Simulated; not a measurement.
# O6TaYBa2, a composed functional: a self-consistent calculation at fixed positions

Program: an electronic-structure code (development build), plane waves with its own PAW datasets. The cell is strained, with displaced atoms. It was generated, and needn't be a real material.

## Input

Lengths are in Å, energies in eV and positions fractional. Keys for the starting density, mixing and convergence are left out.

```yaml
crystal:
  lattice:
    - [0.158248, 5.847899, 0.158979]
    - [5.824514, 0.158248, 0.161652]
    - [2.876738, 2.890326, -4.104965]
  atoms:
    - { symbol: O, position: [0.287561, 0.25103, 0.978639] }
    - { symbol: O, position: [0.243021, 0.722602, 0.000384] }
    - { symbol: O, position: [0.724021, 0.759701, 0.002917] }
    - { symbol: O, position: [0.748916, 0.268442, 0.005077] }
    - { symbol: Ta, position: [0.497372, 0.4912, 0.004174] }
    - { symbol: O, position: [0.261884, 0.274347, 0.467825] }
    - { symbol: O, position: [0.73379, 0.728076, 0.546229] }
    - { symbol: "Y", position: [0.994817, 0.000165, 0.004108] }
    - { symbol: Ba, position: [0.748453, 0.238116, 0.51459] }
    - { symbol: Ba, position: [0.246109, 0.757313, 0.494135] }
kpoints:
  mp_grid: { grid: [2, 2, 3], shift: [0, 0, 0] }
magnetization:
  spin_polarized: false
scf:
  occupations: { method: methfessel_paxton, width: 0.018 }
hamiltonian:
  pseudopotentials: { kind: paw }
  xc: { exchange: pbe, correlation: pbe, exx: { coeff: 0.071 } }
basis:
  ecutwfc: 420
```

## Result

The hybrid ran on the mesh above. Its free energy and density were then corrected to a 4×4×4 mesh, by adding the change that a PBE run showed between the two meshes.

- Free energy: -29102.8232 eV per cell, -2910.2823 eV per atom (its zero depends on the PAW datasets)
- Valence electrons: 80
- k-points at the start of the run: 8
- Spin: not polarised

Electrons near each atom are the smooth valence density's integral over a sphere (radii in Å: O 0.95, Ta 1.40, Y 1.40, Ba 1.40). The spheres may overlap, only waves up to 11 Å⁻¹ are summed, and the values aren't ionic charges.

| Atom | Electrons |
|---|---|
| O 1 | 5.75 |
| O 2 | 5.80 |
| O 3 | 5.73 |
| O 4 | 5.84 |
| Ta 5 | 12.01 |
| O 6 | 5.75 |
| O 7 | 5.75 |
| Y 8 | 9.36 |
| Ba 9 | 7.39 |
| Ba 10 | 7.38 |

Long-wave Fourier components of the smooth valence density, as the integral over the cell of the density times exp(-iG·r), in electrons:

| h k l | d, Å | Re | Im |
|---|---|---|---|
| 1 0 0 | 4.933 | -4.48 | 0.18 |
| 0 1 0 | 4.922 | -3.71 | -0.52 |
| 1 0 1 | 4.702 | -5.14 | 0.17 |
| 0 1 1 | 4.687 | -3.18 | -0.36 |
| 0 0 1 | 4.256 | 15.8 | 0.79 |
| 1 1 1 | 4.230 | 15.3 | 0.51 |
| 1 -1 0 | 4.015 | 15.1 | 0.11 |
| 1 1 0 | 3.120 | 10.4 | 1.98 |
| 1 -1 1 | 2.922 | 9.20 | 0.35 |
| 1 -1 -1 | 2.919 | 8.73 | -0.81 |
| 2 0 1 | 2.918 | 9.32 | -0.03 |
| 0 2 1 | 2.906 | 9.24 | -0.39 |
| 1 1 2 | 2.893 | 8.92 | 0.35 |
| 1 0 -1 | 2.605 | -0.10 | 0.41 |

This state isn't known to be the ground state.
